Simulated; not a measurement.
# Hf2Co3Sn2, a composed functional: a self-consistent calculation at fixed positions

Program: an electronic-structure code (development build), plane waves with its own PAW datasets. The cell is a crystal's, with a point defect. It was generated, and needn't be a real material.

## Input

Lengths are in Å, energies in eV and positions fractional. Keys for the starting density, mixing and convergence are left out.

```yaml
crystal:
  lattice:
    - [-3.19965, -0.101504, 3.060912]
    - [3.285469, 0.000245, 3.146731]
    - [0.101749, 6.430134, -0.10126]
  atoms:
    - { symbol: Hf, position: [0.03712, 0.016856, 0.045782] }
    - { symbol: Hf, position: [0.478778, 0.550654, 0.488205] }
    - { symbol: Co, position: [0.007173, 0.501084, 0.24968] }
    - { symbol: Co, position: [0.44962, 0.961446, 0.725148] }
    - { symbol: Co, position: [0.002207, 0.516255, 0.759311] }
    - { symbol: Sn, position: [0.968864, 0.02454, 0.500323] }
    - { symbol: Sn, position: [0.462042, 0.448322, 0.009936] }
kpoints:
  mp_grid: { grid: [4, 4, 3], shift: [0.5, 0.0, 0.0] }
magnetization:
  spin_polarized: false
scf:
  occupations: { method: cold, width: 0.2336 }
  lower_state_search: "off"
hamiltonian:
  pseudopotentials: { kind: paw }
  xc: { exchange: r2scan, correlation: pbe }
basis:
  ecutwfc: 500
```

## Result

- Free energy: -58930.7750 eV per cell, -8418.6821 eV per atom (its zero depends on the PAW datasets)
- Energy extrapolated to zero smearing: -58930.7748 eV per cell
- Valence electrons: 131
- k-points at the start of the run: 24
- Spin: not polarised

Electrons near each atom are the smooth valence density's integral over a sphere (radii in Å: Hf 1.40, Co 1.39, Sn 1.40). The spheres may overlap, only waves up to 11 Å⁻¹ are summed, and the values aren't ionic charges.

| Atom | Electrons |
|---|---|
| Hf 1 | 23.92 |
| Hf 2 | 23.97 |
| Co 3 | 16.91 |
| Co 4 | 16.72 |
| Co 5 | 16.55 |
| Sn 6 | 12.40 |
| Sn 7 | 12.43 |

Long-wave Fourier components of the smooth valence density, as its integral over the cell times exp(-iG·r), in electrons:

| h k l | d, Å | Re | Im |
|---|---|---|---|
| 0 0 1 | 6.425 | -2.46 | 6.47 |
| 0 1 0 | 4.545 | -13.8 | 4.52 |
| 1 0 0 | 4.420 | 15.1 | -13.7 |
| 1 0 -1 | 3.721 | 19.6 | 11.3 |
| 0 1 -1 | 3.713 | 20.7 | -20.1 |
| 0 1 1 | 3.708 | 10.7 | -0.23 |
| 1 0 1 | 3.567 | 23.8 | -21.4 |
| 1 -1 0 | 3.240 | 12.0 | 6.31 |
| 0 0 2 | 3.213 | 11.8 | -10.9 |
| 1 1 0 | 3.102 | 13.0 | -9.02 |
| 1 -1 -1 | 2.931 | 0.16 | 5.77 |
| 1 -1 1 | 2.857 | 4.91 | -31.1 |
| 1 1 -1 | 2.830 | -5.81 | 18.9 |
| 1 1 1 | 2.758 | 2.54 | -13.4 |

This state isn't known to be the ground state.
